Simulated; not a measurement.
# Cd4Tl4Zr4, a composed functional: a self-consistent calculation at fixed positions

Program: an electronic-structure code (development build), plane waves with its own PAW datasets. The cell is a known structure type with other elements put in, at an estimated volume, with no exact symmetry. It was generated, and needn't be a real material.

## Input

Lengths are in Å, energies in eV and positions fractional. Keys for the starting density, mixing and convergence are left out.

```yaml
crystal:
  lattice:
    - [8.1492242, 0.33611296, 0.00298467]
    - [0.20079689, 4.22196962, 0.03439877]
    - [0.0031082, 0.05995325, 8.29143268]
  atoms:
    - { symbol: Cd, position: [0.838448, 0.76056, 0.409699] }
    - { symbol: Cd, position: [0.653984, 0.240114, 0.914723] }
    - { symbol: Cd, position: [0.339014, 0.746668, 0.087993] }
    - { symbol: Cd, position: [0.158145, 0.255815, 0.589702] }
    - { symbol: Tl, position: [0.492708, 0.751658, 0.672319] }
    - { symbol: Tl, position: [0.004107, 0.256469, 0.166037] }
    - { symbol: Tl, position: [0.999982, 0.748536, 0.821872] }
    - { symbol: Tl, position: [0.496338, 0.246451, 0.325752] }
    - { symbol: Zr, position: [0.691556, 0.743065, 0.097463] }
    - { symbol: Zr, position: [0.803583, 0.220575, 0.589129] }
    - { symbol: Zr, position: [0.192286, 0.747582, 0.400692] }
    - { symbol: Zr, position: [0.304466, 0.234515, 0.896263] }
kpoints:
  mp_grid: { grid: [3, 4, 2], shift: [0.0, 0.0, 0.5] }
magnetization:
  spin_polarized: false
scf:
  occupations: { method: fermi_dirac, width: 0.0854 }
  lower_state_search: "off"
hamiltonian:
  pseudopotentials: { kind: paw }
  xc: { exchange: rpw86, correlation: pbe }
basis:
  ecutwfc: 420
```

## Result

- Free energy: -96198.9775 eV per cell, -8016.5815 eV per atom (its zero depends on the PAW datasets)
- Energy extrapolated to zero smearing: -96198.8471 eV per cell
- Valence electrons: 180
- k-points at the start of the run: 12
- Spin: not polarised

Electrons near each atom are the smooth valence density's integral over a sphere (radii in Å: Cd 1.40, Tl 1.40, Zr 1.40). The spheres may overlap, only waves up to 11 Å⁻¹ are summed, and the values aren't ionic charges.

| Atom | Electrons |
|---|---|
| Cd 1 | 19.12 |
| Cd 2 | 19.07 |
| Cd 3 | 19.07 |
| Cd 4 | 19.09 |
| Tl 5 | 11.32 |
| Tl 6 | 11.32 |
| Tl 7 | 11.33 |
| Tl 8 | 11.33 |
| Zr 9 | 10.07 |
| Zr 10 | 10.08 |
| Zr 11 | 10.05 |
| Zr 12 | 10.07 |

Long-wave Fourier components of the smooth valence density, as its integral over the cell times exp(-iG·r), in electrons:

| h k l | d, Å | Re | Im |
|---|---|---|---|
| 0 0 1 | 8.291 | 0.08 | -0.20 |
| 1 0 0 | 8.124 | -0.55 | -1.35 |
| 1 0 -1 | 5.803 | -24.8 | -0.55 |
| 1 0 1 | 5.802 | -22.3 | -0.30 |
| 0 1 0 | 4.210 | 2.81 | 0.18 |
| 0 0 2 | 4.145 | 18.8 | -0.51 |
| 2 0 0 | 4.062 | -14.0 | -0.68 |
| 1 1 0 | 3.881 | -0.91 | 3.17 |
| 0 1 1 | 3.777 | 18.0 | 0.98 |
| 0 1 -1 | 3.731 | -19.8 | -1.71 |
| 1 0 -2 | 3.693 | 20.2 | 2.76 |
| 1 0 2 | 3.692 | -20.6 | 1.17 |
| 2 0 -1 | 3.648 | -16.5 | -2.45 |
| 2 0 1 | 3.647 | 18.5 | -0.18 |

This state isn't known to be the ground state.
